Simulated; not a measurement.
# RbF3V, r2SCAN +U: a self-consistent calculation at fixed positions

Program: an electronic-structure code (development build), plane waves with its own PAW datasets. The cell is strained, with displaced atoms. It was generated, and needn't be a real material.

## Input

Lengths are in Å, energies in eV and positions fractional. Keys for the starting density, mixing and convergence are left out.

```yaml
crystal:
  lattice:
    - [4.204875, -0.000126, 0.003502]
    - [-0.000126, 4.21297, -0.003999]
    - [0.003502, -0.003999, 4.224203]
  atoms:
    - { symbol: Rb, position: [0.996925, 0.990775, 0.004791] }
    - { symbol: F, position: [0.496937, 0.512137, 0.014597] }
    - { symbol: F, position: [0.00953, 0.499402, 0.491355] }
    - { symbol: F, position: [0.501576, 0.016906, 0.504213] }
    - { symbol: V, position: [0.4892, 0.508903, 0.489708] }
kpoints:
  mp_grid: { grid: [4, 4, 4], shift: [0.0, 0.5, 0.0] }
magnetization:
  spin_polarized: true
scf:
  occupations: { method: methfessel_paxton, width: 0.0337 }
hamiltonian:
  pseudopotentials: { kind: paw }
  xc: r2scan
  hubbard:
    projectors: all-electron-ortho-atomic
    sites: [{ species: V, l: d, u: 6.82, j: 1.0 }]
    double_counting: amf
basis:
  ecutwfc: 500
```

## Result

- Free energy: -8635.7487 eV per cell, -1727.1497 eV per atom (its zero depends on the PAW datasets)
- Energy extrapolated to zero smearing: -8635.7487 eV per cell
- Valence electrons: 43
- k-points at the start of the run: 32
- Spin: collinear
- Total spin moment of the cell: about 1.0 μB

Electrons near each atom are the smooth valence density's integral over a sphere (radii in Å: Rb 1.40, F 0.96, V 1.40). The spheres may overlap, only waves up to 11 Å⁻¹ are summed, and the values aren't ionic charges. The spin moments are the program's own, from other spheres that don't overlap.

| Atom | Electrons | Spin moment, μB |
|---|---|---|
| Rb 1 | 7.47 | 0.00 |
| F 2 | 6.77 | 0.01 |
| F 3 | 6.77 | 0.04 |
| F 4 | 6.77 | 0.01 |
| V 5 | 12.15 | 0.72 |

Eigenvalues of the Hubbard occupation matrices (spin up; spin down):

- V 5 3d: 0.03 0.08 0.09 1.00 1.00; 0.03 0.03 0.09 0.11 1.00

Long-wave Fourier components of the smooth valence density, as its integral over the cell times exp(-iG·r), in electrons:

| h k l | d, Å | Re | Im |
|---|---|---|---|
| 0 0 1 | 4.224 | -10.4 | -1.58 |
| 0 1 0 | 4.213 | -10.5 | 0.68 |
| 1 0 0 | 4.205 | -10.4 | -1.00 |
| 0 1 -1 | 2.986 | 6.87 | -0.57 |
| 1 0 1 | 2.983 | 6.85 | 1.30 |
| 0 1 1 | 2.980 | 7.03 | 2.18 |
| 1 0 -1 | 2.978 | 7.00 | 0.34 |
| 1 -1 0 | 2.976 | 6.85 | 1.22 |
| 1 1 0 | 2.976 | 6.93 | 1.06 |
| 1 -1 1 | 2.436 | 10.5 | -1.25 |
| 1 1 -1 | 2.433 | 10.3 | -0.10 |
| 1 1 1 | 2.433 | 10.3 | -1.84 |
| 1 -1 -1 | 2.430 | 10.2 | 0.48 |
| 0 0 2 | 2.112 | 21.0 | 0.12 |

This state isn't known to be the ground state.
